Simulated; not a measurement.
# HgH2Br, LDA: a self-consistent calculation at fixed positions

Program: an electronic-structure code (development build), plane waves with its own PAW datasets. The system is an isolated atom, molecule or cluster in a periodic box.

## Input

Lengths are in Å, energies in eV and positions fractional. Keys for the starting density, mixing and convergence are left out.

```yaml
crystal:
  lattice:
    - [15.659534, 0.0, 0.0]
    - [0.0, 15.659534, 0.0]
    - [0.0, 0.0, 15.659534]
  atoms:
    - { symbol: Hg, position: [0.5, 0.5, 0.5] }
    - { symbol: H, position: [0.596136042, 0.5, 0.5] }
    - { symbol: H, position: [0.451931979, 0.583256254, 0.5] }
    - { symbol: Br, position: [0.424634292, 0.369462765, 0.5] }
kpoints:
  mp_grid: { grid: [1, 1, 1], shift: [0.0, 0.0, 0.0] }
magnetization:
  spin_polarized: true
scf:
  occupations: { method: fermi_dirac }
hamiltonian:
  pseudopotentials: { kind: paw }
  xc: lda
basis:
  ecutwfc: 420
```

## Result

- Free energy: -16244.2308 eV per cell, -4061.0577 eV per atom (its zero depends on the PAW datasets)
- Energy extrapolated to zero smearing: -16244.2039 eV per cell
- Valence electrons: 29
- k-points at the start of the run: 1
- Spin: collinear
- Total spin moment of the cell: about 0.8 μB

Electrons near each atom are the smooth valence density's integral over a sphere (radii in Å: Hg 1.40, H 0.66, Br 1.40). The spheres may overlap, only waves up to 11 Å⁻¹ are summed, and the values aren't ionic charges. The spin moments are the program's own, from other spheres that don't overlap.

| Atom | Electrons | Spin moment, μB |
|---|---|---|
| Hg 1 | 19.07 | 0.07 |
| H 2 | 0.72 | 0.10 |
| H 3 | 0.72 | 0.10 |
| Br 4 | 6.10 | 0.13 |

Long-wave Fourier components of the smooth valence density, as its integral over the cell times exp(-iG·r), in electrons:

| h k l | d, Å | Re | Im |
|---|---|---|---|
| 0 0 1 | 15.659 | -28.3 | 0.00 |
| 0 1 0 | 15.659 | -26.0 | -4.54 |
| 1 0 0 | 15.659 | -27.3 | -2.87 |
| 0 1 1 | 11.073 | 25.4 | 4.37 |
| 0 1 -1 | 11.073 | 25.4 | 4.37 |
| 1 0 1 | 11.073 | 26.7 | 2.76 |
| 1 0 -1 | 11.073 | 26.7 | 2.76 |
| 1 1 0 | 11.073 | 22.6 | 5.64 |
| 1 -1 0 | 11.073 | 26.8 | -2.10 |
| 1 1 1 | 9.041 | -22.2 | -5.42 |
| 1 1 -1 | 9.041 | -22.2 | -5.42 |
| 1 -1 1 | 9.041 | -26.2 | 2.02 |
| 1 -1 -1 | 9.041 | -26.2 | 2.02 |
| 0 0 2 | 7.830 | 26.5 | 0.00 |

This state isn't known to be the ground state.
